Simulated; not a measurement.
# La4In2, HSE06: a self-consistent calculation at fixed positions

Program: an electronic-structure code (development build), plane waves with its own PAW datasets. The cell is a known structure type with other elements put in, at an estimated volume. It was generated, and needn't be a real material.

## Input

Lengths are in Å, energies in eV and positions fractional. Keys for the starting density, mixing and convergence are left out.

```yaml
crystal:
  lattice:
    - [2.823013, 4.889599, 0.0]
    - [-2.823013, 4.889599, 0.0]
    - [0.0, 0.0, 7.045627]
  atoms:
    - { symbol: La, position: [0.3333, 0.3334, 0.75] }
    - { symbol: La, position: [0.6666, 0.6667, 0.25] }
    - { symbol: In, position: [0.3333, 0.3334, 0.25] }
    - { symbol: In, position: [0.6666, 0.6667, 0.75] }
    - { symbol: La, position: [0.0, 0.0, 0.0] }
    - { symbol: La, position: [0.0, 0.0, 0.5] }
kpoints:
  mp_grid: { grid: [2, 2, 2], shift: [0, 0, 0] }
magnetization:
  spin_polarized: false
scf:
  occupations: { method: methfessel_paxton, width: 0.207 }
hamiltonian:
  pseudopotentials: { kind: paw }
  xc: hse06
basis:
  ecutwfc: 420
```

## Result

The hybrid ran on the mesh above. Its free energy and density were then corrected to a 4×4×3 mesh, by adding the change that a PBE run showed between the two meshes.

- Free energy: -36224.2376 eV per cell, -6037.3729 eV per atom (its zero depends on the PAW datasets)
- Valence electrons: 70
- k-points at the start of the run: 6
- Spin: not polarised

Electrons near each atom are the smooth valence density's integral over a sphere (radii in Å: La 1.40, In 1.40). The spheres may overlap, only waves up to 11 Å⁻¹ are summed, and the values aren't ionic charges.

| Atom | Electrons |
|---|---|
| La 1 | 8.20 |
| La 2 | 8.20 |
| In 3 | 11.54 |
| In 4 | 11.54 |
| La 5 | 8.18 |
| La 6 | 8.18 |

Long-wave Fourier components of the smooth valence density, as its integral over the cell times exp(-iG·r), in electrons:

| h k l | d, Å | Re | Im |
|---|---|---|---|
| 0 1 0 | 4.890 | -3.35 | 0.01 |
| 1 0 0 | 4.890 | -3.35 | -0.01 |
| 1 1 0 | 4.890 | -3.34 | 0.00 |
| 0 1 1 | 4.017 | -6.17 | 0.00 |
| 0 1 -1 | 4.017 | 6.17 | 0.00 |
| 1 0 1 | 4.017 | -6.17 | 0.00 |
| 1 0 -1 | 4.017 | 6.17 | 0.00 |
| 1 1 1 | 4.017 | 6.17 | 0.00 |
| 1 1 -1 | 4.017 | -6.17 | 0.00 |
| 0 0 2 | 3.523 | -17.4 | 0.00 |
| 0 1 2 | 2.858 | 17.9 | 0.00 |
| 0 1 -2 | 2.858 | 17.9 | 0.00 |
| 1 0 2 | 2.858 | 17.9 | 0.00 |
| 1 0 -2 | 2.858 | 17.9 | 0.00 |

This state isn't known to be the ground state.
